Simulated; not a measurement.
# Y2Nb2F8, r2SCAN: a self-consistent calculation at fixed positions

Program: an electronic-structure code (development build), plane waves with its own PAW datasets. The cell is a known structure type with other elements put in, at an estimated volume. It was generated, and needn't be a real material.

## Input

Lengths are in Å, energies in eV and positions fractional. Keys for the starting density, mixing and convergence are left out.

```yaml
crystal:
  lattice:
    - [-0.16008131, 5.69027825, 3.65112264]
    - [3.79508474, 0.0, 3.65112264]
    - [4.11524737, 0.0, -3.65112264]
  atoms:
    - { symbol: "Y", position: [0.7526, 0.6237, 0.1263] }
    - { symbol: "Y", position: [0.2474, 0.3763, 0.8737] }
    - { symbol: Nb, position: [0.7156, 0.1422, 0.6078] }
    - { symbol: Nb, position: [0.2844, 0.8578, 0.3922] }
    - { symbol: F, position: [0.5636, 0.4299, 0.779] }
    - { symbol: F, position: [0.5636, 0.0065, 0.2846] }
    - { symbol: F, position: [0.4364, 0.5701, 0.221] }
    - { symbol: F, position: [0.4364, 0.9935, 0.7154] }
    - { symbol: F, position: [0.9198, 0.2878, 0.5543] }
    - { symbol: F, position: [0.9198, 0.7924, 0.8655] }
    - { symbol: F, position: [0.0802, 0.7122, 0.4457] }
    - { symbol: F, position: [0.0802, 0.2076, 0.1345] }
kpoints:
  mp_grid: { grid: [3, 4, 4], shift: [0.5, 0.5, 0.0] }
magnetization:
  spin_polarized: false
scf:
  occupations: { method: gaussian, width: 0.041 }
  lower_state_search: "off"
hamiltonian:
  pseudopotentials: { kind: paw }
  xc: r2scan
basis:
  ecutwfc: 500
```

## Result

- Free energy: -23329.7604 eV per cell, -1944.1467 eV per atom (its zero depends on the PAW datasets)
- Energy extrapolated to zero smearing: -23329.7585 eV per cell
- Valence electrons: 104
- k-points at the start of the run: 24
- Spin: not polarised

Electrons near each atom are the smooth valence density's integral over a sphere (radii in Å: Y 1.40, Nb 1.40, F 0.96). The spheres may overlap, only waves up to 11 Å⁻¹ are summed, and the values aren't ionic charges.

| Atom | Electrons |
|---|---|
| Y 1 | 8.79 |
| Y 2 | 8.79 |
| Nb 3 | 12.01 |
| Nb 4 | 12.01 |
| F 5 | 6.81 |
| F 6 | 6.81 |
| F 7 | 6.81 |
| F 8 | 6.81 |
| F 9 | 6.83 |
| F 10 | 6.83 |
| F 11 | 6.83 |
| F 12 | 6.83 |

Long-wave Fourier components of the smooth valence density, as its integral over the cell times exp(-iG·r), in electrons:

| h k l | d, Å | Re | Im |
|---|---|---|---|
| 1 0 0 | 5.690 | -5.58 | 0.00 |
| 0 0 1 | 4.941 | -8.41 | 0.00 |
| 1 0 -1 | 4.941 | 8.41 | 0.00 |
| 0 1 0 | 4.767 | 2.89 | 0.00 |
| 1 1 0 | 4.767 | 2.89 | 0.00 |
| 1 -1 -1 | 3.246 | 26.4 | 0.00 |
| 1 1 1 | 3.246 | -26.4 | 0.00 |
| 1 0 1 | 3.120 | -6.40 | 0.00 |
| 2 0 -1 | 3.120 | 6.40 | 0.00 |
| 1 -1 0 | 3.075 | -7.92 | 0.00 |
| 2 1 0 | 3.075 | -7.92 | 0.00 |
| 0 1 -1 | 3.073 | -23.7 | 0.00 |
| 2 1 -1 | 3.073 | 23.7 | 0.00 |
| 2 0 0 | 2.845 | 4.29 | 0.00 |

This state isn't known to be the ground state.
